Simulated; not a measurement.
# PrCuGe3, PBE: a self-consistent calculation at fixed positions

Program: an electronic-structure code (development build), plane waves with its own PAW datasets. The cell is a known structure type with other elements put in, then strained and with its atoms displaced. It was generated, and needn't be a real material.

## Input

Lengths are in Å, energies in eV and positions fractional. Keys for the starting density, mixing and convergence are left out.

```yaml
crystal:
  lattice:
    - [-0.13397, 4.038532, 0.029051]
    - [3.984682, -0.13397, 0.070842]
    - [1.837089, 1.916084, -5.252416]
  atoms:
    - { symbol: Pr, position: [0.153407, 0.137521, 0.705586], spin: 2.0 }
    - { symbol: Cu, position: [0.513114, 0.517371, 0.964786], spin: 1.0 }
    - { symbol: Ge, position: [0.887985, 0.406296, 0.199327], spin: 0.0 }
    - { symbol: Ge, position: [0.401056, 0.89754, 0.203608], spin: 0.0 }
    - { symbol: Ge, position: [0.747989, 0.747539, 0.50692], spin: 0.0 }
kpoints:
  mp_grid: { grid: [5, 5, 4], shift: [0.5, 0.0, 0.5] }
magnetization:
  spin_polarized: true
scf:
  occupations: { method: fermi_dirac }
  lower_state_search: "off"
hamiltonian:
  pseudopotentials: { kind: paw }
  xc: pbe
basis:
  ecutwfc: 420
```

## Result

- Free energy: -26445.5992 eV per cell, -5289.1198 eV per atom (its zero depends on the PAW datasets)
- Energy extrapolated to zero smearing: -26445.5062 eV per cell
- Valence electrons: 74
- k-points at the start of the run: 50
- Spin: collinear
- Total spin moment of the cell: about 2.3 μB

Electrons near each atom are the smooth valence density's integral over a sphere (radii in Å: Pr 1.40, Cu 1.40, Ge 1.40). The spheres may overlap, only waves up to 11 Å⁻¹ are summed, and the values aren't ionic charges. The spin moments are the program's own, from other spheres that don't overlap.

| Atom | Electrons | Spin moment, μB |
|---|---|---|
| Pr 1 | 10.58 | 2.11 |
| Cu 2 | 19.04 | 0.01 |
| Ge 3 | 13.22 | 0.00 |
| Ge 4 | 13.22 | -0.01 |
| Ge 5 | 13.33 | 0.00 |

Long-wave Fourier components of the smooth valence density, as its integral over the cell times exp(-iG·r), in electrons:

| h k l | d, Å | Re | Im |
|---|---|---|---|
| 0 0 1 | 5.300 | 9.34 | -9.60 |
| 1 0 0 | 3.788 | -12.3 | 6.78 |
| 0 1 0 | 3.767 | -11.5 | 7.47 |
| 1 0 1 | 3.748 | -10.7 | -6.35 |
| 0 1 1 | 3.681 | -11.8 | -6.26 |
| 1 -1 0 | 2.931 | 10.3 | -1.08 |
| 1 1 1 | 2.740 | 9.57 | 0.14 |
| 0 1 -1 | 2.688 | -17.6 | -6.79 |
| 1 0 -1 | 2.678 | -17.6 | -6.60 |
| 0 0 2 | 2.650 | 2.75 | -7.65 |
| 1 0 2 | 2.636 | -15.1 | 5.57 |
| 0 1 2 | 2.596 | -16.4 | 5.76 |
| 1 -1 1 | 2.581 | -2.59 | 24.6 |
| 1 -1 -1 | 2.549 | -1.67 | -23.8 |

This state isn't known to be the ground state. An open f shell has many self-consistent states, and a run often ends in a higher one.
